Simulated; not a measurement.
# Sb2SnLa, HSE06: a self-consistent calculation at fixed positions

Program: an electronic-structure code (development build), plane waves with its own PAW datasets. The cell is a known structure type with other elements put in, then strained and with its atoms displaced. It was generated, and needn't be a real material.

## Input

Lengths are in Å, energies in eV and positions fractional. Keys for the starting density, mixing and convergence are left out.

```yaml
crystal:
  lattice:
    - [-0.221139, 3.699929, 3.806059]
    - [3.619764, -0.142378, 3.727297]
    - [3.686683, 3.688086, -0.209297]
  atoms:
    - { symbol: Sb, position: [0.227229, 0.310528, 0.2989] }
    - { symbol: Sb, position: [0.741887, 0.693028, 0.867419] }
    - { symbol: Sn, position: [0.038561, 0.988012, 0.007191] }
    - { symbol: La, position: [0.517441, 0.494824, 0.520857] }
kpoints:
  mp_grid: { grid: [2, 3, 2], shift: [0, 0, 0] }
magnetization:
  spin_polarized: false
scf:
  occupations: { method: fermi_dirac, width: 0.086 }
hamiltonian:
  pseudopotentials: { kind: paw }
  xc: hse06
basis:
  ecutwfc: 420
```

## Result

The hybrid ran on the mesh above. Its free energy and density were then corrected to a 4×4×4 mesh, by adding the change that a PBE run showed between the two meshes.

- Free energy: -25261.5431 eV per cell, -6315.3858 eV per atom (its zero depends on the PAW datasets)
- Valence electrons: 55
- k-points at the start of the run: 8
- Spin: not polarised

Electrons near each atom are the smooth valence density's integral over a sphere (radii in Å: Sb 1.40, Sn 1.40, La 1.40). The spheres may overlap, only waves up to 11 Å⁻¹ are summed, and the values aren't ionic charges.

| Atom | Electrons |
|---|---|
| Sb 1 | 13.20 |
| Sb 2 | 13.19 |
| Sn 3 | 12.15 |
| La 4 | 8.27 |

Long-wave Fourier components of the smooth valence density, as the integral over the cell of the density times exp(-iG·r), in electrons:

| h k l | d, Å | Re | Im |
|---|---|---|---|
| 1 0 0 | 4.504 | 4.77 | -1.67 |
| 0 0 1 | 4.481 | 8.27 | -2.16 |
| 0 1 0 | 4.383 | -4.28 | 0.67 |
| 1 1 1 | 4.167 | 6.15 | -1.94 |
| 1 1 0 | 3.861 | -4.87 | -3.83 |
| 1 0 1 | 3.761 | -3.92 | 4.36 |
| 0 1 1 | 3.753 | -2.78 | 10.4 |
| 1 0 -1 | 2.800 | 24.3 | 8.15 |
| 0 1 -1 | 2.745 | 22.7 | 8.12 |
| 1 -1 0 | 2.716 | 25.2 | -1.18 |
| 2 1 1 | 2.646 | 24.3 | -9.38 |
| 1 1 2 | 2.602 | 18.4 | -15.4 |
| 1 2 1 | 2.594 | 22.4 | -7.48 |
| 1 1 -1 | 2.382 | -1.95 | -5.16 |

This state isn't known to be the ground state.
